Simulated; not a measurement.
# MgCl2O2H4Ag3Pt, PBE: a self-consistent calculation at fixed positions

Program: an electronic-structure code (development build), plane waves with its own PAW datasets. The cell is a stack of two films. It was generated, and needn't be a real material.

## Input

Lengths are in Å, energies in eV and positions fractional. Keys for the starting density, mixing and convergence are left out.

```yaml
crystal:
  lattice:
    - [3.853825, -0.118238, -0.011241]
    - [0.108262, 5.323659, -0.030322]
    - [-0.027061, -0.048038, 9.128205]
  atoms:
    - { symbol: Mg, position: [0.730586, 0.402951, 0.403106] }
    - { symbol: Cl, position: [0.185776, 0.587244, 0.552392] }
    - { symbol: Cl, position: [0.255453, 0.185879, 0.264215] }
    - { symbol: O, position: [0.675001, 0.651009, 0.26938] }
    - { symbol: O, position: [0.779092, 0.116274, 0.546042] }
    - { symbol: H, position: [0.680639, 0.835833, 0.289538] }
    - { symbol: H, position: [0.671546, 0.658627, 0.154407] }
    - { symbol: H, position: [0.790367, 0.960554, 0.531659] }
    - { symbol: H, position: [0.612459, 0.285019, 0.064771] }
    - { symbol: Ag, position: [0.003013, 0.260565, 0.755743] }
    - { symbol: Ag, position: [0.511429, 0.514258, 0.901635] }
    - { symbol: Ag, position: [0.025129, 0.769314, 0.7587] }
    - { symbol: Pt, position: [0.50419, 0.027547, 0.899518] }
kpoints:
  mp_grid: { grid: [5, 4, 2], shift: [0.5, 0.5, 0.5] }
magnetization:
  spin_polarized: false
scf:
  occupations: { method: fermi_dirac, width: 0.1151 }
  lower_state_search: "off"
hamiltonian:
  pseudopotentials: { kind: paw }
  xc: pbe
total_charge: 2
basis:
  ecutwfc: 420
```

## Result

- Free energy: -40590.2387 eV per cell, -3122.3261 eV per atom (its zero depends on the PAW datasets)
- Energy extrapolated to zero smearing: -40590.1017 eV per cell
- Valence electrons: 113
- k-points at the start of the run: 20
- Spin: not polarised

Electrons near each atom are the smooth valence density's integral over a sphere (radii in Å: Mg 1.40, Cl 1.28, O 0.95, H 0.66, Ag 1.40, Pt 1.40). The spheres may overlap, only waves up to 11 Å⁻¹ are summed, and the values aren't ionic charges.

| Atom | Electrons |
|---|---|
| Mg 1 | 9.51 |
| Cl 2 | 6.29 |
| Cl 3 | 6.04 |
| O 4 | 5.94 |
| O 5 | 5.86 |
| H 6 | 0.95 |
| H 7 | 0.84 |
| H 8 | 1.45 |
| H 9 | 0.47 |
| Ag 10 | 18.10 |
| Ag 11 | 18.08 |
| Ag 12 | 18.26 |
| Pt 13 | 16.75 |

Long-wave Fourier components of the smooth valence density, as its integral over the cell times exp(-iG·r), in electrons:

| h k l | d, Å | Re | Im |
|---|---|---|---|
| 0 0 1 | 9.128 | 9.44 | 40.6 |
| 0 1 0 | 5.324 | -8.62 | -7.01 |
| 0 1 -1 | 4.621 | 5.07 | -1.51 |
| 0 1 1 | 4.577 | 2.11 | 8.37 |
| 0 0 2 | 4.564 | -20.3 | 33.9 |
| 1 0 0 | 3.855 | -0.19 | 9.24 |
| 1 0 -1 | 3.559 | -28.9 | -22.9 |
| 1 0 1 | 3.544 | -15.2 | 10.4 |
| 0 1 -2 | 3.484 | -5.46 | 3.45 |
| 0 1 2 | 3.446 | 1.49 | -10.9 |
| 1 -1 0 | 3.138 | 0.54 | -3.72 |
| 1 1 0 | 3.107 | 7.40 | -4.03 |
| 0 0 3 | 3.043 | -11.7 | 4.81 |
| 1 -1 1 | 2.969 | 1.61 | -10.2 |

This state isn't known to be the ground state.
